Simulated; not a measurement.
# Sr3P2O8, PBE: a self-consistent calculation at fixed positions

Program: an electronic-structure code (development build), plane waves with its own PAW datasets. The cell is a known structure type with other elements put in, at an estimated volume. It was generated, and needn't be a real material.

## Input

Lengths are in Å, energies in eV and positions fractional. Keys for the starting density, mixing and convergence are left out.

```yaml
crystal:
  lattice:
    - [5.407067, 0.0, 0.0]
    - [-2.703534, 4.68266, 0.0]
    - [-2.703534, 1.560887, 6.41231]
  atoms:
    - { symbol: Sr, position: [0.0, 0.0, 0.0] }
    - { symbol: Sr, position: [0.2036, 0.7964, 0.6108] }
    - { symbol: Sr, position: [0.7964, 0.2036, 0.3892] }
    - { symbol: P, position: [0.4052, 0.5948, 0.2156] }
    - { symbol: P, position: [0.5948, 0.4052, 0.7844] }
    - { symbol: O, position: [0.3235, 0.6765, 0.9705] }
    - { symbol: O, position: [0.6765, 0.3235, 0.0295] }
    - { symbol: O, position: [0.2736, 0.7264, 0.2981] }
    - { symbol: O, position: [0.2736, 0.2491, 0.2981] }
    - { symbol: O, position: [0.7509, 0.7264, 0.2981] }
    - { symbol: O, position: [0.7264, 0.2736, 0.7019] }
    - { symbol: O, position: [0.2491, 0.2736, 0.7019] }
    - { symbol: O, position: [0.7264, 0.7509, 0.7019] }
kpoints:
  mp_grid: { grid: [4, 4, 3], shift: [0.5, 0.5, 0.0] }
magnetization:
  spin_polarized: false
scf:
  occupations: { method: gaussian, width: 0.186 }
  lower_state_search: "off"
hamiltonian:
  pseudopotentials: { kind: paw }
  xc: pbe
basis:
  ecutwfc: 420
```

## Result

- Free energy: -16700.7804 eV per cell, -1284.6754 eV per atom (its zero depends on the PAW datasets)
- Energy extrapolated to zero smearing: -16700.7804 eV per cell
- Valence electrons: 88
- k-points at the start of the run: 16
- Spin: not polarised

Electrons near each atom are the smooth valence density's integral over a sphere (radii in Å: Sr 1.40, P 1.39, O 0.95). The spheres may overlap, only waves up to 11 Å⁻¹ are summed, and the values aren't ionic charges.

| Atom | Electrons |
|---|---|
| Sr 1 | 8.09 |
| Sr 2 | 8.11 |
| Sr 3 | 8.11 |
| P 4 | 9.05 |
| P 5 | 9.05 |
| O 6 | 5.86 |
| O 7 | 5.86 |
| O 8 | 5.87 |
| O 9 | 5.87 |
| O 10 | 5.87 |
| O 11 | 5.87 |
| O 12 | 5.87 |
| O 13 | 5.87 |

Long-wave Fourier components of the smooth valence density, as its integral over the cell times exp(-iG·r), in electrons:

| h k l | d, Å | Re | Im |
|---|---|---|---|
| 0 0 1 | 6.412 | -1.61 | 0.00 |
| 0 1 0 | 4.550 | -2.06 | 0.00 |
| 1 0 0 | 4.550 | -2.06 | 0.00 |
| 1 -1 -1 | 4.550 | -2.06 | 0.00 |
| 0 1 1 | 4.210 | 2.10 | 0.00 |
| 1 -1 0 | 4.210 | 2.10 | 0.00 |
| 1 0 -1 | 4.210 | 2.10 | 0.00 |
| 0 1 -1 | 3.355 | -4.12 | 0.00 |
| 1 -1 -2 | 3.355 | -4.12 | 0.00 |
| 1 0 1 | 3.355 | -4.12 | 0.00 |
| 0 0 2 | 3.206 | -10.8 | 0.00 |
| 0 1 2 | 2.973 | 7.11 | 0.00 |
| 1 0 -2 | 2.973 | 7.11 | 0.00 |
| 1 -1 1 | 2.973 | 7.11 | 0.00 |

This state isn't known to be the ground state.
